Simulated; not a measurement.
# VH2, a composed functional: a self-consistent calculation at fixed positions

Program: an electronic-structure code (development build), plane waves with its own PAW datasets. The cell is strained, with displaced atoms. It was generated, and needn't be a real material.

## Input

Lengths are in Å, energies in eV and positions fractional. Keys for the starting density, mixing and convergence are left out.

```yaml
crystal:
  lattice:
    - [0.012919, 2.200507, 2.221934]
    - [2.19206, 0.010789, 2.224064]
    - [2.194695, 2.205273, 0.008154]
  atoms:
    - { symbol: V, position: [0.987777, 0.006682, 0.998611], spin: 2.0 }
    - { symbol: H, position: [0.246518, 0.24457, 0.253849] }
    - { symbol: H, position: [0.754872, 0.764879, 0.740884] }
kpoints:
  mp_grid: { grid: [7, 7, 7], shift: [0.0, 0.5, 0.5] }
magnetization:
  spin_polarized: true
scf:
  occupations: { method: fermi_dirac }
hamiltonian:
  pseudopotentials: { kind: paw }
  xc:
    exchange: { pbe: { weight: 1.0, kappa: 0.544, mu: 0.2749 } }
    correlation: lda
basis:
  ecutwfc: 420
```

## Result

- Free energy: -2981.0408 eV per cell, -993.6803 eV per atom (its zero depends on the PAW datasets)
- Energy extrapolated to zero smearing: -2981.0082 eV per cell
- Valence electrons: 15
- k-points at the start of the run: 172
- Spin: collinear, with every site's spin moment under 0.01 μB

Electrons near each atom are the smooth valence density's integral over a sphere (radii in Å: V 1.40, H 0.66). The spheres may overlap, only waves up to 11 Å⁻¹ are summed, and the values aren't ionic charges.

| Atom | Electrons |
|---|---|
| V 1 | 12.28 |
| H 2 | 0.75 |
| H 3 | 0.75 |

Long-wave Fourier components of the smooth valence density, as its integral over the cell times exp(-iG·r), in electrons:

| h k l | d, Å | Re | Im |
|---|---|---|---|
| 1 1 1 | 2.554 | 7.27 | 0.32 |
| 0 0 1 | 2.541 | 7.25 | 0.06 |
| 0 1 0 | 2.537 | 7.37 | -0.31 |
| 1 0 0 | 2.534 | 7.30 | 0.56 |
| 1 1 0 | 2.219 | 5.35 | 0.27 |
| 1 0 1 | 2.197 | 5.27 | 0.54 |
| 0 1 1 | 2.187 | 5.26 | -0.20 |
| 2 1 1 | 1.563 | 4.67 | 0.47 |
| 1 2 1 | 1.561 | 4.69 | -0.03 |
| 0 1 -1 | 1.559 | 4.67 | -0.23 |
| 1 1 2 | 1.556 | 4.66 | 0.21 |
| 1 0 -1 | 1.554 | 4.64 | 0.26 |
| 1 -1 0 | 1.545 | 4.58 | 0.48 |
| 2 2 1 | 1.339 | 3.04 | 0.23 |

This state isn't known to be the ground state.
